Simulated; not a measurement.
# Zr2Cl8, PBE: a self-consistent calculation at fixed positions

Program: an electronic-structure code (development build), plane waves with its own PAW datasets. The cell is a slab in vacuum. It was generated, and needn't be a real material.

## Input

Lengths are in Å, energies in eV and positions fractional. Keys for the starting density, mixing and convergence are left out.

```yaml
crystal:
  lattice:
    - [6.609439, 0.0, 0.0]
    - [-3.105887, -5.988608, 0.0]
    - [0.0, 0.0, 17.948304]
  atoms:
    - { symbol: Zr, position: [0.571133, 0.866236, 0.194385] }
    - { symbol: Zr, position: [0.05017, 0.822955, 0.029508] }
    - { symbol: Cl, position: [0.332056, 0.91309, 0.294092] }
    - { symbol: Cl, position: [0.334973, 0.392403, 0.244046] }
    - { symbol: Cl, position: [0.66869, 0.593232, 0.094921] }
    - { symbol: Cl, position: [0.148178, 0.588675, 0.125043] }
    - { symbol: Cl, position: [0.788608, 0.237668, 0.261733] }
    - { symbol: Cl, position: [0.513106, 0.05912, 0.095128] }
    - { symbol: Cl, position: [0.973063, 0.029168, 0.141302] }
    - { symbol: Cl, position: [0.83374, 0.732476, 0.28357] }
kpoints:
  mp_grid: { grid: [3, 3, 1], shift: [0.5, 0.0, 0.0] }
magnetization:
  spin_polarized: false
scf:
  occupations: { method: fermi_dirac, width: 0.0299 }
  lower_state_search: "off"
hamiltonian:
  pseudopotentials: { kind: paw }
  xc: pbe
basis:
  ecutwfc: 420
```

## Result

- Free energy: -17011.6517 eV per cell, -1701.1652 eV per atom (its zero depends on the PAW datasets)
- Energy extrapolated to zero smearing: -17011.6188 eV per cell
- Valence electrons: 80
- k-points at the start of the run: 5
- Spin: not polarised

Electrons near each atom are the smooth valence density's integral over a sphere (radii in Å: Zr 1.40, Cl 1.28). The spheres may overlap, only waves up to 11 Å⁻¹ are summed, and the values aren't ionic charges.

| Atom | Electrons |
|---|---|
| Zr 1 | 9.86 |
| Zr 2 | 9.78 |
| Cl 3 | 6.11 |
| Cl 4 | 6.04 |
| Cl 5 | 6.19 |
| Cl 6 | 6.16 |
| Cl 7 | 6.10 |
| Cl 8 | 6.28 |
| Cl 9 | 6.21 |
| Cl 10 | 6.05 |

Long-wave Fourier components of the smooth valence density, as its integral over the cell times exp(-iG·r), in electrons:

| h k l | d, Å | Re | Im |
|---|---|---|---|
| 0 0 1 | 17.948 | 32.1 | -58.3 |
| 0 0 2 | 8.974 | -19.4 | -29.3 |
| 0 1 0 | 5.989 | 12.0 | 18.0 |
| 0 0 3 | 5.983 | -3.75 | 1.36 |
| 1 0 0 | 5.867 | -0.62 | 3.77 |
| 1 -1 0 | 5.705 | -2.03 | -2.79 |
| 0 1 1 | 5.681 | 14.3 | 3.33 |
| 0 1 -1 | 5.681 | -3.90 | 19.0 |
| 1 0 1 | 5.577 | 9.00 | 5.86 |
| 1 0 -1 | 5.577 | 0.11 | -5.31 |
| 1 -1 1 | 5.437 | 5.62 | -2.90 |
| 1 -1 -1 | 5.437 | -4.27 | -7.50 |
| 0 1 2 | 4.981 | 5.37 | 0.66 |
| 0 1 -2 | 4.981 | -8.17 | 8.08 |

This state isn't known to be the ground state.
